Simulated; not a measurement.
# Nb4Ba6Ga6, a composed functional: a self-consistent calculation at fixed positions

Program: an electronic-structure code (development build), plane waves with its own PAW datasets. The cell is a known structure type with other elements put in, at an estimated volume. It was generated, and needn't be a real material.

## Input

Lengths are in Å, energies in eV and positions fractional. Keys for the starting density, mixing and convergence are left out.

```yaml
crystal:
  lattice:
    - [4.433057, 7.678275, 0.0]
    - [-4.433057, 7.678275, 0.0]
    - [0.0, 0.0, 6.129423]
  atoms:
    - { symbol: Nb, position: [0.3333, 0.3334, 0.0] }
    - { symbol: Nb, position: [0.6666, 0.6667, 0.5] }
    - { symbol: Nb, position: [0.6667, 0.6666, 0.0] }
    - { symbol: Nb, position: [0.3334, 0.3333, 0.5] }
    - { symbol: Ba, position: [0.244, 0.756, 0.25] }
    - { symbol: Ba, position: [0.244, 0.0, 0.75] }
    - { symbol: Ba, position: [0.0, 0.244, 0.25] }
    - { symbol: Ba, position: [0.756, 0.244, 0.75] }
    - { symbol: Ba, position: [0.756, 0.0, 0.25] }
    - { symbol: Ba, position: [0.0, 0.756, 0.75] }
    - { symbol: Ga, position: [0.61, 0.39, 0.25] }
    - { symbol: Ga, position: [0.61, 0.0, 0.75] }
    - { symbol: Ga, position: [0.0, 0.61, 0.25] }
    - { symbol: Ga, position: [0.39, 0.61, 0.75] }
    - { symbol: Ga, position: [0.39, 0.0, 0.25] }
    - { symbol: Ga, position: [0.0, 0.39, 0.75] }
kpoints:
  mp_grid: { grid: [3, 3, 3], shift: [0.0, 0.0, 0.5] }
magnetization:
  spin_polarized: false
scf:
  occupations: { method: fermi_dirac }
  lower_state_search: "off"
hamiltonian:
  pseudopotentials: { kind: paw }
  xc: { exchange: slater, correlation: lyp }
basis:
  ecutwfc: 420
```

## Result

- Free energy: -73875.1838 eV per cell, -4617.1990 eV per atom (its zero depends on the PAW datasets)
- Energy extrapolated to zero smearing: -73874.7860 eV per cell
- Valence electrons: 190
- k-points at the start of the run: 10
- Spin: not polarised

Electrons near each atom are the smooth valence density's integral over a sphere (radii in Å: Nb 1.40, Ba 1.40, Ga 1.40). The spheres may overlap, only waves up to 11 Å⁻¹ are summed, and the values aren't ionic charges.

| Atom | Electrons |
|---|---|
| Nb 1 | 11.04 |
| Nb 2 | 11.04 |
| Nb 3 | 11.04 |
| Nb 4 | 11.04 |
| Ba 5 | 7.49 |
| Ba 6 | 7.49 |
| Ba 7 | 7.49 |
| Ba 8 | 7.49 |
| Ba 9 | 7.49 |
| Ba 10 | 7.49 |
| Ga 11 | 11.99 |
| Ga 12 | 11.99 |
| Ga 13 | 11.99 |
| Ga 14 | 11.99 |
| Ga 15 | 11.99 |
| Ga 16 | 11.99 |

Long-wave Fourier components of the smooth valence density, as its integral over the cell times exp(-iG·r), in electrons:

| h k l | d, Å | Re | Im |
|---|---|---|---|
| 0 1 0 | 7.678 | -18.8 | 0.00 |
| 1 0 0 | 7.678 | -18.8 | 0.00 |
| 1 1 0 | 7.678 | -18.8 | 0.00 |
| 1 -1 0 | 4.433 | -2.71 | 0.00 |
| 1 2 0 | 4.433 | -2.71 | 0.00 |
| 2 1 0 | 4.433 | -2.71 | 0.00 |
| 0 2 0 | 3.839 | 1.16 | 0.00 |
| 2 0 0 | 3.839 | 1.16 | 0.00 |
| 2 2 0 | 3.839 | 1.14 | 0.00 |
| 1 -1 1 | 3.592 | -27.5 | 0.00 |
| 1 -1 -1 | 3.592 | 27.5 | 0.00 |
| 1 2 1 | 3.592 | -27.5 | 0.00 |
| 1 2 -1 | 3.592 | 27.5 | 0.00 |
| 2 1 1 | 3.592 | 27.5 | 0.00 |

This state isn't known to be the ground state.
